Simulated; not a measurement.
# Ga16, a composed functional: a self-consistent calculation at fixed positions

Program: an electronic-structure code (development build), plane waves with its own PAW datasets. The cell is a slab in vacuum. It was generated, and needn't be a real material.

## Input

Lengths are in Å, energies in eV and positions fractional. Keys for the starting density, mixing and convergence are left out.

```yaml
crystal:
  lattice:
    - [4.253287, 0.0, 0.0]
    - [0.937348, -2.629679, 0.0]
    - [0.0, 0.0, 35.996915]
  atoms:
    - { symbol: Ga, position: [0.721966, 0.167887, 0.06516] }
    - { symbol: Ga, position: [0.724814, 0.242312, 0.158786] }
    - { symbol: Ga, position: [0.732581, 0.237339, 0.247643] }
    - { symbol: Ga, position: [0.66958, 0.363455, 0.342194] }
    - { symbol: Ga, position: [0.774331, 0.298703, 0.437757] }
    - { symbol: Ga, position: [0.6923, 0.424264, 0.525917] }
    - { symbol: Ga, position: [0.667112, 0.567856, 0.611016] }
    - { symbol: Ga, position: [0.736272, 0.719045, 0.707533] }
    - { symbol: Ga, position: [0.267496, 0.876577, 0.015285] }
    - { symbol: Ga, position: [0.226132, 0.969799, 0.119974] }
    - { symbol: Ga, position: [0.325326, 0.961309, 0.206441] }
    - { symbol: Ga, position: [0.246289, 0.030545, 0.298271] }
    - { symbol: Ga, position: [0.261585, 0.166007, 0.390688] }
    - { symbol: Ga, position: [0.263619, 0.22648, 0.478054] }
    - { symbol: Ga, position: [0.221325, 0.214043, 0.572614] }
    - { symbol: Ga, position: [0.204148, 0.302184, 0.670663] }
kpoints:
  mp_grid: { grid: [5, 7, 1], shift: [0.5, 0.5, 0.0] }
magnetization:
  spin_polarized: false
scf:
  occupations: { method: methfessel_paxton, width: 0.1754 }
  lower_state_search: "off"
hamiltonian:
  pseudopotentials: { kind: paw }
  xc: { exchange: r2scan, correlation: pbe }
basis:
  ecutwfc: 500
```

## Result

- Free energy: -60631.0693 eV per cell, -3789.4418 eV per atom (its zero depends on the PAW datasets)
- Energy extrapolated to zero smearing: -60631.0714 eV per cell
- Valence electrons: 208
- k-points at the start of the run: 18
- Spin: not polarised

Electrons near each atom are the smooth valence density's integral over a sphere (radii in Å: Ga 1.40). The spheres may overlap, only waves up to 11 Å⁻¹ are summed, and the values aren't ionic charges.

| Atom | Electrons |
|---|---|
| Ga 1 | 11.80 |
| Ga 2 | 12.04 |
| Ga 3 | 11.97 |
| Ga 4 | 11.95 |
| Ga 5 | 12.03 |
| Ga 6 | 11.92 |
| Ga 7 | 11.96 |
| Ga 8 | 11.90 |
| Ga 9 | 11.68 |
| Ga 10 | 11.95 |
| Ga 11 | 12.03 |
| Ga 12 | 11.92 |
| Ga 13 | 11.94 |
| Ga 14 | 12.01 |
| Ga 15 | 12.04 |
| Ga 16 | 11.98 |

Long-wave Fourier components of the smooth valence density, as its integral over the cell times exp(-iG·r), in electrons:

| h k l | d, Å | Re | Im |
|---|---|---|---|
| 0 0 1 | 35.997 | -44.8 | -49.7 |
| 0 0 2 | 17.998 | 5.61 | -43.4 |
| 0 0 3 | 11.999 | 12.2 | -8.57 |
| 0 0 4 | 8.999 | -0.67 | 3.78 |
| 0 0 5 | 7.199 | -4.90 | -9.33 |
| 0 0 6 | 6.000 | 7.83 | -14.4 |
| 0 0 7 | 5.142 | 15.9 | -3.24 |
| 0 0 8 | 4.500 | -8.04 | 4.71 |
| 1 0 0 | 4.006 | -18.5 | -1.86 |
| 0 0 9 | 4.000 | 3.98 | -22.9 |
| 1 0 1 | 3.982 | -0.79 | 5.84 |
| 1 0 -1 | 3.982 | 7.89 | -12.9 |
| 1 0 2 | 3.911 | 5.59 | -6.74 |
| 1 0 -2 | 3.911 | -2.73 | -11.4 |

This state isn't known to be the ground state.
